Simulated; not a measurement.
# Li4Si2Zr, r2SCAN: a self-consistent calculation at fixed positions

Program: an electronic-structure code (development build), plane waves with its own PAW datasets. The cell is a known structure type with other elements put in, at an estimated volume. It was generated, and needn't be a real material.

## Input

Lengths are in Å, energies in eV and positions fractional. Keys for the starting density, mixing and convergence are left out.

```yaml
crystal:
  lattice:
    - [4.69391, 0.0, 0.0]
    - [-2.346955, 4.065045, 0.0]
    - [-2.346955, 1.355015, 6.02572]
  atoms:
    - { symbol: Li, position: [0.787, 0.213, 0.361] }
    - { symbol: Li, position: [0.213, 0.787, 0.639] }
    - { symbol: Li, position: [0.927, 0.073, 0.781] }
    - { symbol: Li, position: [0.073, 0.927, 0.219] }
    - { symbol: Si, position: [0.635, 0.365, 0.905] }
    - { symbol: Si, position: [0.365, 0.635, 0.095] }
    - { symbol: Zr, position: [0.5, 0.5, 0.5] }
kpoints:
  mp_grid: { grid: [5, 5, 3], shift: [0.0, 0.0, 0.0] }
magnetization:
  spin_polarized: false
scf:
  occupations: { method: cold, width: 0.0526 }
  lower_state_search: "off"
hamiltonian:
  pseudopotentials: { kind: paw }
  xc: r2scan
basis:
  ecutwfc: 500
```

## Result

- Free energy: -6291.6819 eV per cell, -898.8117 eV per atom (its zero depends on the PAW datasets)
- Energy extrapolated to zero smearing: -6291.6817 eV per cell
- Valence electrons: 32
- k-points at the start of the run: 24
- Spin: not polarised

Electrons near each atom are the smooth valence density's integral over a sphere (radii in Å: Li 1.40, Si 1.40, Zr 1.40). The spheres may overlap, only waves up to 11 Å⁻¹ are summed, and the values aren't ionic charges.

| Atom | Electrons |
|---|---|
| Li 1 | 2.87 |
| Li 2 | 2.87 |
| Li 3 | 2.74 |
| Li 4 | 2.74 |
| Si 5 | 3.18 |
| Si 6 | 3.18 |
| Zr 7 | 10.20 |

Long-wave Fourier components of the smooth valence density, as its integral over the cell times exp(-iG·r), in electrons:

| h k l | d, Å | Re | Im |
|---|---|---|---|
| 0 0 1 | 6.026 | -7.38 | 0.00 |
| 0 1 0 | 3.966 | -5.48 | 0.00 |
| 1 0 0 | 3.966 | -5.48 | 0.00 |
| 1 -1 -1 | 3.966 | -5.49 | 0.00 |
| 0 1 1 | 3.707 | 5.66 | 0.00 |
| 1 0 -1 | 3.707 | 5.66 | 0.00 |
| 1 -1 0 | 3.707 | 5.66 | 0.00 |
| 0 1 -1 | 3.022 | 4.95 | 0.00 |
| 1 0 1 | 3.022 | 4.95 | 0.00 |
| 1 -1 -2 | 3.022 | 4.94 | 0.00 |
| 0 0 2 | 3.013 | 2.13 | 0.00 |
| 0 1 2 | 2.701 | -3.53 | 0.00 |
| 1 0 -2 | 2.701 | -3.53 | 0.00 |
| 1 -1 1 | 2.701 | -3.55 | 0.00 |

This state isn't known to be the ground state.
